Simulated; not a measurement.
# Li2Er2O4Ni5Tb, a composed functional: a self-consistent calculation at fixed positions

Program: an electronic-structure code (development build), plane waves with its own PAW datasets. The cell is a stack of two films. It was generated, and needn't be a real material.

## Input

Lengths are in Å, energies in eV and positions fractional. Keys for the starting density, mixing and convergence are left out.

```yaml
crystal:
  lattice:
    - [4.08126, 0.033883, 0.000893]
    - [0.037628, 4.580118, 0.004936]
    - [0.002125, 0.01057, 9.805439]
  atoms:
    - { symbol: Li, position: [0.895646, 0.467473, 0.11974] }
    - { symbol: Li, position: [0.855152, 0.959832, 0.386251] }
    - { symbol: Er, position: [0.378709, 0.973093, 0.128448] }
    - { symbol: Er, position: [0.393598, 0.47, 0.387121] }
    - { symbol: O, position: [0.884531, 0.462234, 0.417181] }
    - { symbol: O, position: [0.366922, 0.445287, 0.155288] }
    - { symbol: O, position: [0.897576, 0.962156, 0.100133] }
    - { symbol: O, position: [0.3832, 0.969531, 0.350563] }
    - { symbol: Ni, position: [0.331187, 0.495051, 0.698087] }
    - { symbol: Ni, position: [0.351695, 0.035349, 0.69564] }
    - { symbol: Ni, position: [0.337119, 0.279624, 0.914811] }
    - { symbol: Ni, position: [0.847755, 0.790783, 0.628732] }
    - { symbol: Ni, position: [0.871301, 0.265385, 0.773769] }
    - { symbol: Tb, position: [0.8718, 0.787232, 0.903724] }
kpoints:
  mp_grid: { grid: [5, 4, 2], shift: [0.0, 0.0, 0.5] }
magnetization:
  spin_polarized: false
scf:
  occupations: { method: gaussian, width: 0.1524 }
  lower_state_search: "off"
hamiltonian:
  pseudopotentials: { kind: paw }
  xc: { exchange: slater, correlation: pbe }
basis:
  ecutwfc: 420
```

## Result

- Free energy: -64528.2465 eV per cell, -4609.1605 eV per atom (its zero depends on the PAW datasets)
- Energy extrapolated to zero smearing: -64527.7675 eV per cell
- Valence electrons: 183
- k-points at the start of the run: 20
- Spin: not polarised

Electrons near each atom are the smooth valence density's integral over a sphere (radii in Å: Li 1.40, Er 1.40, O 0.95, Ni 1.38, Tb 1.40). The spheres may overlap, only waves up to 11 Å⁻¹ are summed, and the values aren't ionic charges.

| Atom | Electrons |
|---|---|
| Li 1 | 3.20 |
| Li 2 | 3.13 |
| Er 3 | 20.71 |
| Er 4 | 20.38 |
| O 5 | 5.60 |
| O 6 | 5.59 |
| O 7 | 5.74 |
| O 8 | 5.59 |
| Ni 9 | 17.96 |
| Ni 10 | 17.94 |
| Ni 11 | 17.72 |
| Ni 12 | 17.52 |
| Ni 13 | 17.95 |
| Tb 14 | 17.24 |

Long-wave Fourier components of the smooth valence density, as its integral over the cell times exp(-iG·r), in electrons:

| h k l | d, Å | Re | Im |
|---|---|---|---|
| 0 0 1 | 9.805 | 6.82 | 33.6 |
| 0 0 2 | 4.903 | -25.0 | -3.18 |
| 0 1 0 | 4.580 | 3.00 | -6.50 |
| 0 1 1 | 4.153 | 28.8 | -9.03 |
| 0 1 -1 | 4.146 | 14.0 | -8.31 |
| 1 0 0 | 4.081 | -17.4 | -25.1 |
| 1 0 1 | 3.768 | -6.21 | 16.6 |
| 1 0 -1 | 3.767 | 14.4 | -21.8 |
| 0 1 2 | 3.350 | 18.9 | -17.3 |
| 0 1 -2 | 3.343 | -22.8 | 42.8 |
| 0 0 3 | 3.268 | 19.5 | -30.5 |
| 1 0 2 | 3.137 | 0.31 | 13.0 |
| 1 0 -2 | 3.136 | 11.2 | 5.87 |
| 1 1 0 | 3.072 | -20.9 | 22.3 |

This state isn't known to be the ground state.
